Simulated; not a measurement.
# Mn2, PBE: a self-consistent calculation at fixed positions

Program: an electronic-structure code (development build), plane waves with its own PAW datasets. The cell is a known structure type with other elements put in, at an estimated volume. It was generated, and needn't be a real material.

## Input

Lengths are in Å, energies in eV and positions fractional. Keys for the starting density, mixing and convergence are left out.

```yaml
crystal:
  lattice:
    - [3.06159823, 0.0, 0.0]
    - [0.0, 3.06159823, 0.0]
    - [0.0, 0.0, 3.06159823]
  atoms:
    - { symbol: Mn, position: [0.0, 0.0, 0.0], spin: 3.14, spin_axis: [0.94258, -0.31438, 0.11273] }
    - { symbol: Mn, position: [0.5, 0.5, 0.5], spin: 3.14, spin_axis: [0.88045, -0.43464, -0.18948] }
kpoints:
  mp_grid: { grid: [6, 6, 6], shift: [0.5, 0.5, 0.5] }
magnetization:
  noncollinear: true
  spin_orbit: false
scf:
  occupations: { method: fermi_dirac, width: 0.0729 }
hamiltonian:
  pseudopotentials: { kind: paw }
  xc: pbe
basis:
  ecutwfc: 420
```

## Result

The moments were held by a constraint that the input above leaves out: spin_locking {"lock_directions": true}.

- Free energy: -7796.4526 eV per cell, -3898.2263 eV per atom (its zero depends on the PAW datasets)
- Energy extrapolated to zero smearing: -7796.4115 eV per cell
- Valence electrons: 30
- k-points at the start of the run: 10
- Spin: spinor wavefunctions
- Total spin moment of the cell: about (4.5, -1.8, -0.2) μB

Electrons near each atom are the smooth valence density's integral over a sphere (radii in Å: Mn 1.40). The spheres may overlap, only waves up to 11 Å⁻¹ are summed, and the values aren't ionic charges. The spin moments are the program's own, under a smooth weight round each atom that overlaps its neighbours', so an atom can show some of a neighbour's spin and they needn't add up to the total.

| Atom | Electrons | Spin moment (x, y, z), μB |
|---|---|---|
| Mn 1 | 14.40 | 2.17, -0.73, 0.24 |
| Mn 2 | 14.40 | 2.04, -1.00, -0.42 |

Long-wave Fourier components of the smooth valence density, as its integral over the cell times exp(-iG·r), in electrons:

| h k l | d, Å | Re | Im |
|---|---|---|---|
| 0 1 1 | 2.165 | 16.1 | 0.00 |
| 0 1 -1 | 2.165 | 16.1 | 0.00 |
| 1 0 1 | 2.165 | 16.1 | 0.00 |
| 1 0 -1 | 2.165 | 16.1 | 0.00 |
| 1 1 0 | 2.165 | 16.1 | 0.00 |
| 1 -1 0 | 2.165 | 16.1 | 0.00 |
| 0 0 2 | 1.531 | 10.8 | 0.00 |
| 0 2 0 | 1.531 | 10.8 | 0.00 |
| 2 0 0 | 1.531 | 10.8 | 0.00 |
| 1 1 2 | 1.250 | 7.47 | 0.00 |
| 1 1 -2 | 1.250 | 7.47 | 0.00 |
| 1 2 1 | 1.250 | 7.47 | 0.00 |
| 1 2 -1 | 1.250 | 7.47 | 0.00 |
| 1 -2 1 | 1.250 | 7.47 | 0.00 |
